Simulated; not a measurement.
# Co2Cl4, r2SCANh: a self-consistent calculation at fixed positions

Program: an electronic-structure code (development build), plane waves with its own PAW datasets. The cell is strained, with displaced atoms. It was generated, and needn't be a real material.

## Input

Lengths are in Å, energies in eV and positions fractional. Keys for the starting density, mixing and convergence are left out.

```yaml
crystal:
  lattice:
    - [5.243523, 3.222459, 0.01838]
    - [-1.662138, 3.074018, -0.051532]
    - [-1.648061, 0.93589, 5.738882]
  atoms:
    - { symbol: Co, position: [0.00564, 0.997596, 0.982081], spin: 3.0 }
    - { symbol: Co, position: [0.473883, 0.476361, 0.977395], spin: 3.0 }
    - { symbol: Cl, position: [0.275144, 0.071412, 0.802105], spin: 0.0 }
    - { symbol: Cl, position: [0.779256, 0.576849, 0.786045], spin: 0.0 }
    - { symbol: Cl, position: [0.226005, 0.349229, 0.22417], spin: 0.0 }
    - { symbol: Cl, position: [0.679451, 0.885881, 0.232185], spin: 0.0 }
kpoints:
  mp_grid: { grid: [2, 3, 2], shift: [0, 0, 0] }
magnetization:
  spin_polarized: true
scf:
  occupations: { method: fermi_dirac }
hamiltonian:
  pseudopotentials: { kind: paw }
  xc: r2scanh
basis:
  ecutwfc: 500
```

## Result

The hybrid ran on the mesh above. Its free energy and density were then corrected to a 3×5×3 mesh, by adding the change that an r2SCAN run showed between the two meshes.

- Free energy: -14600.8971 eV per cell, -2433.4829 eV per atom (its zero depends on the PAW datasets)
- Valence electrons: 62
- k-points at the start of the run: 8
- Spin: collinear
- Total spin moment of the cell: about 6.0 μB

Electrons near each atom are the smooth valence density's integral over a sphere (radii in Å: Co 1.39, Cl 1.28). The spheres may overlap, only waves up to 11 Å⁻¹ are summed, and the values aren't ionic charges. The spin moments are the program's own, from other spheres that don't overlap.

| Atom | Electrons | Spin moment, μB |
|---|---|---|
| Co 1 | 16.34 | 2.54 |
| Co 2 | 16.47 | 2.58 |
| Cl 3 | 6.50 | 0.13 |
| Cl 4 | 6.34 | 0.13 |
| Cl 5 | 6.33 | 0.14 |
| Cl 6 | 6.27 | 0.13 |

Long-wave Fourier components of the smooth valence density, as its integral over the cell times exp(-iG·r), in electrons:

| h k l | d, Å | Re | Im |
|---|---|---|---|
| 1 0 0 | 6.058 | -1.33 | -3.54 |
| 0 0 1 | 5.766 | 35.1 | 3.40 |
| 1 0 -1 | 4.578 | 0.16 | -4.92 |
| 1 0 1 | 3.865 | -0.04 | -2.38 |
| 0 1 0 | 3.366 | 0.88 | -2.27 |
| 0 1 1 | 3.312 | 0.00 | -3.18 |
| 1 1 0 | 3.072 | 13.6 | 0.86 |
| 2 0 0 | 3.029 | 11.8 | 1.69 |
| 1 -1 -1 | 2.907 | 13.5 | -3.16 |
| 1 1 1 | 2.904 | 29.2 | 7.58 |
| 2 0 -1 | 2.889 | 27.1 | 0.96 |
| 0 0 2 | 2.883 | 11.9 | 7.87 |
| 1 -1 0 | 2.829 | 29.1 | -1.22 |
| 1 0 -2 | 2.792 | 0.21 | -1.97 |

This state isn't known to be the ground state.
